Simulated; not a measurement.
# Co2Ge2Yb2, PBEsol: a self-consistent calculation at fixed positions

Program: an electronic-structure code (development build), plane waves with its own PAW datasets. The cell is a known structure type with other elements put in, then strained and with its atoms displaced. It was generated, and needn't be a real material.

## Input

Lengths are in Å, energies in eV and positions fractional. Keys for the starting density, mixing and convergence are left out.

```yaml
crystal:
  lattice:
    - [4.066848, 0.015821, -5.7e-05]
    - [0.015821, 4.031183, -0.010132]
    - [-9.5e-05, -0.016742, 6.674734]
  atoms:
    - { symbol: Co, position: [0.009346, 0.964937, 0.020798] }
    - { symbol: Co, position: [0.597333, 0.512572, 0.97517] }
    - { symbol: Ge, position: [0.016143, 0.491761, 0.863143] }
    - { symbol: Ge, position: [0.481006, 0.064235, 0.164526] }
    - { symbol: Yb, position: [0.009699, 0.500548, 0.340917] }
    - { symbol: Yb, position: [0.50661, 0.989187, 0.666385] }
kpoints:
  mp_grid: { grid: [5, 5, 3], shift: [0.5, 0.5, 0.0] }
magnetization:
  spin_polarized: false
scf:
  occupations: { method: fermi_dirac, width: 0.0413 }
  lower_state_search: "off"
hamiltonian:
  pseudopotentials: { kind: paw }
  xc: pbesol
basis:
  ecutwfc: 420
```

## Result

- Free energy: -46046.7728 eV per cell, -7674.4621 eV per atom (its zero depends on the PAW datasets)
- Energy extrapolated to zero smearing: -46046.7548 eV per cell
- Valence electrons: 110
- k-points at the start of the run: 38
- Spin: not polarised

Electrons near each atom are the smooth valence density's integral over a sphere (radii in Å: Co 1.39, Ge 1.40, Yb 1.40). The spheres may overlap, only waves up to 11 Å⁻¹ are summed, and the values aren't ionic charges.

| Atom | Electrons |
|---|---|
| Co 1 | 17.28 |
| Co 2 | 17.63 |
| Ge 3 | 14.18 |
| Ge 4 | 13.42 |
| Yb 5 | 22.06 |
| Yb 6 | 22.08 |

Long-wave Fourier components of the smooth valence density, as its integral over the cell times exp(-iG·r), in electrons:

| h k l | d, Å | Re | Im |
|---|---|---|---|
| 0 0 1 | 6.675 | 23.7 | -0.39 |
| 1 0 0 | 4.067 | 2.57 | 4.58 |
| 0 1 0 | 4.031 | -1.25 | 0.62 |
| 1 0 1 | 3.473 | 0.14 | -11.2 |
| 1 0 -1 | 3.473 | 6.43 | 22.9 |
| 0 1 -1 | 3.458 | 2.47 | -9.28 |
| 0 1 1 | 3.443 | -5.33 | 11.1 |
| 0 0 2 | 3.337 | 2.98 | 2.55 |
| 1 1 0 | 2.874 | -28.8 | -2.21 |
| 1 -1 0 | 2.852 | -26.7 | -10.4 |
| 1 1 -1 | 2.643 | 21.6 | -4.47 |
| 1 1 1 | 2.636 | 30.4 | -4.22 |
| 1 -1 1 | 2.626 | 22.0 | -12.1 |
| 1 -1 -1 | 2.619 | 32.1 | -11.6 |

This state isn't known to be the ground state.
